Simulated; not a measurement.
# Na2V2F4O4, PBE +U: a self-consistent calculation at fixed positions

Program: an electronic-structure code (development build), plane waves with its own PAW datasets. The cell is strained, with displaced atoms. It was generated, and needn't be a real material.

## Input

Lengths are in Å, energies in eV and positions fractional. Keys for the starting density, mixing and convergence are left out.

```yaml
crystal:
  lattice:
    - [6.63431703, 0.03821008, -0.03461802]
    - [0.02143681, 3.60344356, 0.04264791]
    - [-2.63239669, 0.06549875, 6.99732632]
  atoms:
    - { symbol: Na, position: [0.64875961, 0.73981892, 0.21426025] }
    - { symbol: Na, position: [0.36895067, 0.25980582, 0.79238664] }
    - { symbol: V, position: [0.14005105, 0.23714637, 0.22280849] }
    - { symbol: V, position: [0.87461877, 0.7301175, 0.79271403] }
    - { symbol: F, position: [0.62828403, 0.73637691, 0.88187938] }
    - { symbol: F, position: [0.3582724, 0.21981196, 0.11697961] }
    - { symbol: F, position: [0.12795802, 0.76037124, 0.75819028] }
    - { symbol: F, position: [0.8550341, 0.22430098, 0.2441176] }
    - { symbol: O, position: [0.88935614, 0.2360344, 0.84105064] }
    - { symbol: O, position: [0.08776111, 0.73349703, 0.15206918] }
    - { symbol: O, position: [0.70174162, 0.74919595, 0.55852728] }
    - { symbol: O, position: [0.28894004, 0.20940044, 0.4399857] }
kpoints:
  mp_grid: { grid: [3, 5, 3], shift: [0.5, 0.5, 0.0] }
magnetization:
  spin_polarized: false
scf:
  occupations: { method: fermi_dirac }
  lower_state_search: "off"
hamiltonian:
  pseudopotentials: { kind: paw }
  xc: pbe
  hubbard:
    projectors: all-electron-ortho-atomic
    sites: [{ species: V, l: d, u_eff: 4.62 }]
basis:
  ecutwfc: 420
```

## Result

- Free energy: -14300.7243 eV per cell, -1191.7270 eV per atom (its zero depends on the PAW datasets)
- Energy extrapolated to zero smearing: -14300.7243 eV per cell
- Valence electrons: 96
- k-points at the start of the run: 23
- Spin: not polarised

Electrons near each atom are the smooth valence density's integral over a sphere (radii in Å: Na 1.40, V 1.40, F 0.96, O 0.95). The spheres may overlap, only waves up to 11 Å⁻¹ are summed, and the values aren't ionic charges.

| Atom | Electrons |
|---|---|
| Na 1 | 8.32 |
| Na 2 | 8.25 |
| V 3 | 14.09 |
| V 4 | 13.86 |
| F 5 | 6.72 |
| F 6 | 6.72 |
| F 7 | 6.75 |
| F 8 | 6.71 |
| O 9 | 5.74 |
| O 10 | 5.71 |
| O 11 | 5.56 |
| O 12 | 5.72 |

Eigenvalues of the Hubbard occupation matrices (for one spin):

- V 3 3d: 0.20 0.30 0.31 0.33 0.40
- V 4 3d: 0.22 0.29 0.31 0.34 0.39

Long-wave Fourier components of the smooth valence density, as its integral over the cell times exp(-iG·r), in electrons:

| h k l | d, Å | Re | Im |
|---|---|---|---|
| 0 0 1 | 6.982 | 15.3 | -0.20 |
| 1 0 0 | 6.196 | 10.7 | 0.70 |
| 1 0 -1 | 5.769 | 12.5 | 0.68 |
| 1 0 1 | 3.982 | -6.21 | 0.11 |
| 1 0 -2 | 3.650 | -9.00 | -0.69 |
| 0 1 0 | 3.603 | 1.79 | 0.27 |
| 0 0 2 | 3.491 | -35.5 | 2.16 |
| 2 0 -1 | 3.303 | 23.4 | -2.49 |
| 0 1 1 | 3.232 | -18.6 | -2.33 |
| 0 1 -1 | 3.171 | 16.3 | 3.57 |
| 1 1 0 | 3.141 | -25.5 | -1.40 |
| 2 0 0 | 3.098 | -12.1 | 0.08 |
| 1 -1 0 | 3.089 | 25.9 | -3.85 |
| 1 -1 -1 | 3.058 | -14.1 | 0.35 |

This state isn't known to be the ground state.
